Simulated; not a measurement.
# Mn, PBE: a self-consistent calculation at fixed positions

Program: an electronic-structure code (development build), plane waves with its own PAW datasets. The system is an isolated atom, molecule or cluster in a periodic box.

## Input

Lengths are in Å, energies in eV and positions fractional. Keys for the starting density, mixing and convergence are left out.

```yaml
crystal:
  lattice:
    - [10.64554, 0.0, 0.0]
    - [0.0, 10.438261, 0.0]
    - [0.0, 0.0, 9.982785]
  atoms:
    - { symbol: Mn, position: [0.5, 0.5, 0.5], spin: 5.0 }
kpoints:
  mp_grid: { grid: [1, 1, 1], shift: [0.0, 0.0, 0.0] }
magnetization:
  spin_polarized: true
scf:
  occupations: { method: fermi_dirac }
hamiltonian:
  pseudopotentials: { kind: paw }
  xc: pbe
basis:
  ecutwfc: 420
```

## Result

- Free energy: -3894.9730 eV per cell, -3894.9730 eV per atom (its zero depends on the PAW datasets)
- Energy extrapolated to zero smearing: -3894.9497 eV per cell
- Valence electrons: 15
- k-points at the start of the run: 1
- Spin: collinear
- Total spin moment of the cell: about 5.0 μB

Electrons near each atom are the smooth valence density's integral over a sphere (radii in Å: Mn 1.40). The spheres may overlap, only waves up to 11 Å⁻¹ are summed, and the values aren't ionic charges. The spin moments are the program's own, from other spheres that don't overlap.

| Atom | Electrons | Spin moment, μB |
|---|---|---|
| Mn 1 | 13.54 | 5.00 |

Long-wave Fourier components of the smooth valence density, as its integral over the cell times exp(-iG·r), in electrons:

| h k l | d, Å | Re | Im |
|---|---|---|---|
| 1 0 0 | 10.646 | -14.4 | 0.00 |
| 0 1 0 | 10.438 | -14.4 | 0.00 |
| 0 0 1 | 9.983 | -14.3 | 0.00 |
| 1 1 0 | 7.453 | 13.8 | 0.00 |
| 1 -1 0 | 7.453 | 13.8 | 0.00 |
| 1 0 1 | 7.282 | 13.8 | 0.00 |
| 1 0 -1 | 7.282 | 13.8 | 0.00 |
| 0 1 1 | 7.215 | 13.7 | 0.00 |
| 0 1 -1 | 7.215 | 13.7 | 0.00 |
| 1 1 1 | 5.972 | -13.3 | 0.00 |
| 1 1 -1 | 5.972 | -13.3 | 0.00 |
| 1 -1 1 | 5.972 | -13.3 | 0.00 |
| 1 -1 -1 | 5.972 | -13.3 | 0.00 |
| 2 0 0 | 5.323 | 12.9 | 0.00 |

This state isn't known to be the ground state.
